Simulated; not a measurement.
# CH4, a composed functional: a self-consistent calculation at fixed positions

Program: an electronic-structure code (development build), plane waves with its own PAW datasets. The system is an isolated atom, molecule or cluster in a periodic box.

## Input

Lengths are in Å, energies in eV and positions fractional. Keys for the starting density, mixing and convergence are left out.

```yaml
crystal:
  lattice:
    - [13.067124, 0.0, 0.0]
    - [0.0, 12.738584, 0.0]
    - [0.0, 0.0, 13.020498]
  atoms:
    - { symbol: C, position: [0.493120825, 0.504444948, 0.502095451] }
    - { symbol: H, position: [0.461901684, 0.554350486, 0.436000529] }
    - { symbol: H, position: [0.56555522, 0.47146513, 0.475143335] }
    - { symbol: H, position: [0.43444478, 0.445649514, 0.518472333] }
    - { symbol: H, position: [0.502970326, 0.552513528, 0.563999471] }
kpoints:
  mp_grid: { grid: [1, 1, 1], shift: [0.0, 0.0, 0.0] }
magnetization:
  spin_polarized: false
scf:
  occupations: { method: gaussian, width: 0.0543 }
  lower_state_search: "off"
hamiltonian:
  pseudopotentials: { kind: paw }
  xc: { exchange: r2scan, correlation: pbesol }
basis:
  ecutwfc: 500
```

## Result

- Free energy: -318.3603 eV per cell, -63.6721 eV per atom (its zero depends on the PAW datasets)
- Energy extrapolated to zero smearing: -318.3603 eV per cell
- Valence electrons: 8
- k-points at the start of the run: 1
- Spin: not polarised

Electrons near each atom are the smooth valence density's integral over a sphere (radii in Å: C 1.06, H 0.66). The spheres may overlap, only waves up to 11 Å⁻¹ are summed, and the values aren't ionic charges.

| Atom | Electrons |
|---|---|
| C 1 | 4.63 |
| H 2 | 0.82 |
| H 3 | 0.87 |
| H 4 | 0.88 |
| H 5 | 0.97 |

Long-wave Fourier components of the smooth valence density, as its integral over the cell times exp(-iG·r), in electrons:

| h k l | d, Å | Re | Im |
|---|---|---|---|
| 1 0 0 | 13.067 | -7.61 | -0.38 |
| 0 0 1 | 13.021 | -7.63 | 0.01 |
| 0 1 0 | 12.739 | -7.61 | 0.25 |
| 1 0 1 | 9.223 | 7.27 | 0.34 |
| 1 0 -1 | 9.223 | 7.25 | 0.38 |
| 1 1 0 | 9.121 | 7.27 | 0.08 |
| 1 -1 0 | 9.121 | 7.23 | 0.61 |
| 0 1 1 | 9.106 | 7.28 | -0.21 |
| 0 1 -1 | 9.106 | 7.25 | -0.19 |
| 1 1 1 | 7.471 | -6.95 | -0.13 |
| 1 1 -1 | 7.471 | -6.91 | -0.07 |
| 1 -1 1 | 7.471 | -6.90 | -0.48 |
| 1 -1 -1 | 7.471 | -6.91 | -0.62 |
| 2 0 0 | 6.534 | 6.57 | 0.69 |

This state isn't known to be the ground state.
